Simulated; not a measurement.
# CsF6Hg, a composed functional: a self-consistent calculation at fixed positions

Program: an electronic-structure code (development build), plane waves with its own PAW datasets. The cell is a known structure type with other elements put in, at an estimated volume. It was generated, and needn't be a real material.

## Input

Lengths are in Å, energies in eV and positions fractional. Keys for the starting density, mixing and convergence are left out.

```yaml
crystal:
  lattice:
    - [3.930889, 2.269496, 2.734273]
    - [-3.930889, 2.269496, 2.734273]
    - [0.0, -4.539002, 2.734273]
  atoms:
    - { symbol: Cs, position: [0.5, 0.5, 0.5] }
    - { symbol: F, position: [0.716, 0.789, 0.103] }
    - { symbol: F, position: [0.103, 0.716, 0.789] }
    - { symbol: F, position: [0.789, 0.103, 0.716] }
    - { symbol: F, position: [0.284, 0.211, 0.897] }
    - { symbol: F, position: [0.897, 0.284, 0.211] }
    - { symbol: F, position: [0.211, 0.897, 0.284] }
    - { symbol: Hg, position: [0.0, 0.0, 0.0] }
kpoints:
  mp_grid: { grid: [4, 4, 4], shift: [0.5, 0.5, 0.5] }
magnetization:
  spin_polarized: false
scf:
  occupations: { method: fermi_dirac }
  lower_state_search: "off"
hamiltonian:
  pseudopotentials: { kind: paw }
  xc: { exchange: r2scan, correlation: pbe }
basis:
  ecutwfc: 500
```

## Result

- Free energy: -24363.9170 eV per cell, -3045.4896 eV per atom (its zero depends on the PAW datasets)
- Energy extrapolated to zero smearing: -24363.8094 eV per cell
- Valence electrons: 71
- k-points at the start of the run: 12
- Spin: not polarised

Electrons near each atom are the smooth valence density's integral over a sphere (radii in Å: Cs 1.40, F 0.96, Hg 1.40). The spheres may overlap, only waves up to 11 Å⁻¹ are summed, and the values aren't ionic charges.

| Atom | Electrons |
|---|---|
| Cs 1 | 6.69 |
| F 2 | 6.69 |
| F 3 | 6.69 |
| F 4 | 6.69 |
| F 5 | 6.69 |
| F 6 | 6.69 |
| F 7 | 6.69 |
| Hg 8 | 19.39 |

Long-wave Fourier components of the smooth valence density, as its integral over the cell times exp(-iG·r), in electrons:

| h k l | d, Å | Re | Im |
|---|---|---|---|
| 0 1 0 | 5.239 | 21.2 | 0.00 |
| 1 0 0 | 5.239 | 21.2 | 0.00 |
| 0 0 1 | 5.239 | 21.2 | 0.00 |
| 0 1 -1 | 3.931 | 16.0 | 0.00 |
| 1 0 -1 | 3.931 | 16.0 | 0.00 |
| 1 -1 0 | 3.931 | 16.0 | 0.00 |
| 1 0 1 | 3.513 | 19.8 | 0.00 |
| 1 1 0 | 3.513 | 19.8 | 0.00 |
| 0 1 1 | 3.513 | 19.8 | 0.00 |
| 1 1 -1 | 3.144 | 16.1 | 0.00 |
| 1 -1 1 | 3.144 | 16.1 | 0.00 |
| 1 -1 -1 | 3.144 | 16.1 | 0.00 |
| 1 1 1 | 2.734 | -15.3 | 0.00 |
| 0 2 0 | 2.619 | -2.32 | 0.00 |

This state isn't known to be the ground state.
